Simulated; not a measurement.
# TlSc3BAl2Li4Pd2, a composed functional: a self-consistent calculation at fixed positions

Program: an electronic-structure code (development build), plane waves with its own PAW datasets. The cell is a stack of two films. It was generated, and needn't be a real material.

## Input

Lengths are in Å, energies in eV and positions fractional. Keys for the starting density, mixing and convergence are left out.

```yaml
crystal:
  lattice:
    - [4.211524, -0.009775, -0.001578]
    - [-0.009775, 4.373432, -0.1198]
    - [-0.003931, -0.298491, 10.464225]
  atoms:
    - { symbol: Tl, position: [0.816725, 0.296531, 0.323806] }
    - { symbol: Sc, position: [0.347697, 0.790918, 0.335403] }
    - { symbol: Sc, position: [0.844442, 0.756028, 0.107792] }
    - { symbol: Sc, position: [0.345622, 0.287654, 0.115904] }
    - { symbol: B, position: [0.360941, 0.788586, 0.097753] }
    - { symbol: Al, position: [0.028309, 0.672523, 0.528441] }
    - { symbol: Al, position: [0.492879, 0.185854, 0.770216] }
    - { symbol: Li, position: [0.500775, 0.127477, 0.511809] }
    - { symbol: Li, position: [0.008403, 0.669014, 0.772691] }
    - { symbol: Li, position: [0.009985, 0.160722, 0.647151] }
    - { symbol: Li, position: [0.49152, 0.660391, 0.916578] }
    - { symbol: Pd, position: [0.519138, 0.651698, 0.662217] }
    - { symbol: Pd, position: [0.029204, 0.171117, 0.911541] }
kpoints:
  mp_grid: { grid: [4, 4, 2], shift: [0.0, 0.0, 0.5] }
magnetization:
  spin_polarized: false
scf:
  occupations: { method: fermi_dirac, width: 0.0339 }
  lower_state_search: "off"
hamiltonian:
  pseudopotentials: { kind: paw }
  xc: { exchange: r2scan, correlation: pbesol }
basis:
  ecutwfc: 500
```

## Result

- Free energy: -33958.2814 eV per cell, -2612.1755 eV per atom (its zero depends on the PAW datasets)
- Energy extrapolated to zero smearing: -33958.2740 eV per cell
- Valence electrons: 103
- k-points at the start of the run: 16
- Spin: not polarised

Electrons near each atom are the smooth valence density's integral over a sphere (radii in Å: Tl 1.40, Sc 1.40, B 1.15, Al 1.40, Li 1.40, Pd 1.40). The spheres may overlap, only waves up to 11 Å⁻¹ are summed, and the values aren't ionic charges.

| Atom | Electrons |
|---|---|
| Tl 1 | 11.62 |
| Sc 2 | 9.66 |
| Sc 3 | 9.96 |
| Sc 4 | 9.93 |
| B 5 | 3.19 |
| Al 6 | 2.31 |
| Al 7 | 2.41 |
| Li 8 | 3.10 |
| Li 9 | 3.28 |
| Li 10 | 3.12 |
| Li 11 | 3.25 |
| Pd 12 | 17.60 |
| Pd 13 | 17.43 |

Long-wave Fourier components of the smooth valence density, as its integral over the cell times exp(-iG·r), in electrons:

| h k l | d, Å | Re | Im |
|---|---|---|---|
| 0 0 1 | 10.452 | 9.10 | -1.26 |
| 0 0 2 | 5.226 | -6.33 | -3.83 |
| 0 1 0 | 4.368 | -2.90 | 0.67 |
| 1 0 0 | 4.212 | -2.57 | -1.40 |
| 0 1 -1 | 4.113 | 10.4 | -8.79 |
| 0 1 1 | 3.953 | 2.82 | -13.2 |
| 1 0 -1 | 3.908 | 15.4 | -3.16 |
| 1 0 1 | 3.905 | 17.3 | -5.68 |
| 0 0 3 | 3.484 | 16.9 | 2.07 |
| 0 1 -2 | 3.448 | -10.7 | -18.0 |
| 1 0 -2 | 3.281 | 5.71 | -22.3 |
| 1 0 2 | 3.278 | 8.29 | 16.1 |
| 0 1 2 | 3.263 | 24.7 | 2.73 |
| 1 -1 0 | 3.039 | 11.5 | 15.4 |

This state isn't known to be the ground state.
